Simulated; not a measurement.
# NiHg, PBE: a self-consistent calculation at fixed positions

Program: an electronic-structure code (development build), plane waves with its own PAW datasets. The cell matches entry 7221171 of the Crystallography Open Database, at 0.999 times its volume per atom.

## Input

Lengths are in Å, energies in eV and positions fractional. Keys for the starting density, mixing and convergence are left out.

```yaml
crystal:
  lattice:
    - [2.984402, 0.0, 0.0]
    - [0.0, 2.984402, 0.0]
    - [0.0, 0.0, 3.139371]
  atoms:
    - { symbol: Ni, position: [0.5, 0.5, 0.5] }
    - { symbol: Hg, position: [0.0, 0.0, 0.0] }
kpoints:
  mp_grid: { grid: [6, 6, 6], shift: [0.0, 0.0, 0.5] }
magnetization:
  spin_polarized: false
scf:
  occupations: { method: fermi_dirac }
  lower_state_search: "off"
hamiltonian:
  pseudopotentials: { kind: paw }
  xc: pbe
basis:
  ecutwfc: 420
```

## Result

- Free energy: -19652.6198 eV per cell, -9826.3099 eV per atom (its zero depends on the PAW datasets)
- Energy extrapolated to zero smearing: -19652.6016 eV per cell
- Valence electrons: 38
- k-points at the start of the run: 30
- Spin: not polarised

Electrons near each atom are the smooth valence density's integral over a sphere (radii in Å: Ni 1.38, Hg 1.40). The spheres may overlap, only waves up to 11 Å⁻¹ are summed, and the values aren't ionic charges.

| Atom | Electrons |
|---|---|
| Ni 1 | 17.77 |
| Hg 2 | 18.95 |

Long-wave Fourier components of the smooth valence density, as its integral over the cell times exp(-iG·r), in electrons:

| h k l | d, Å | Re | Im |
|---|---|---|---|
| 0 0 1 | 3.139 | -1.00 | 0.00 |
| 0 1 0 | 2.984 | -1.19 | 0.00 |
| 1 0 0 | 2.984 | -1.19 | 0.00 |
| 0 1 1 | 2.163 | 19.9 | 0.00 |
| 0 1 -1 | 2.163 | 19.9 | 0.00 |
| 1 0 1 | 2.163 | 19.9 | 0.00 |
| 1 0 -1 | 2.163 | 19.9 | 0.00 |
| 1 1 0 | 2.110 | 19.3 | 0.00 |
| 1 -1 0 | 2.110 | 19.3 | 0.00 |
| 1 1 1 | 1.751 | -3.22 | 0.00 |
| 1 1 -1 | 1.751 | -3.22 | 0.00 |
| 1 -1 1 | 1.751 | -3.22 | 0.00 |
| 1 -1 -1 | 1.751 | -3.22 | 0.00 |
| 0 0 2 | 1.570 | 13.1 | 0.00 |

This state isn't known to be the ground state.
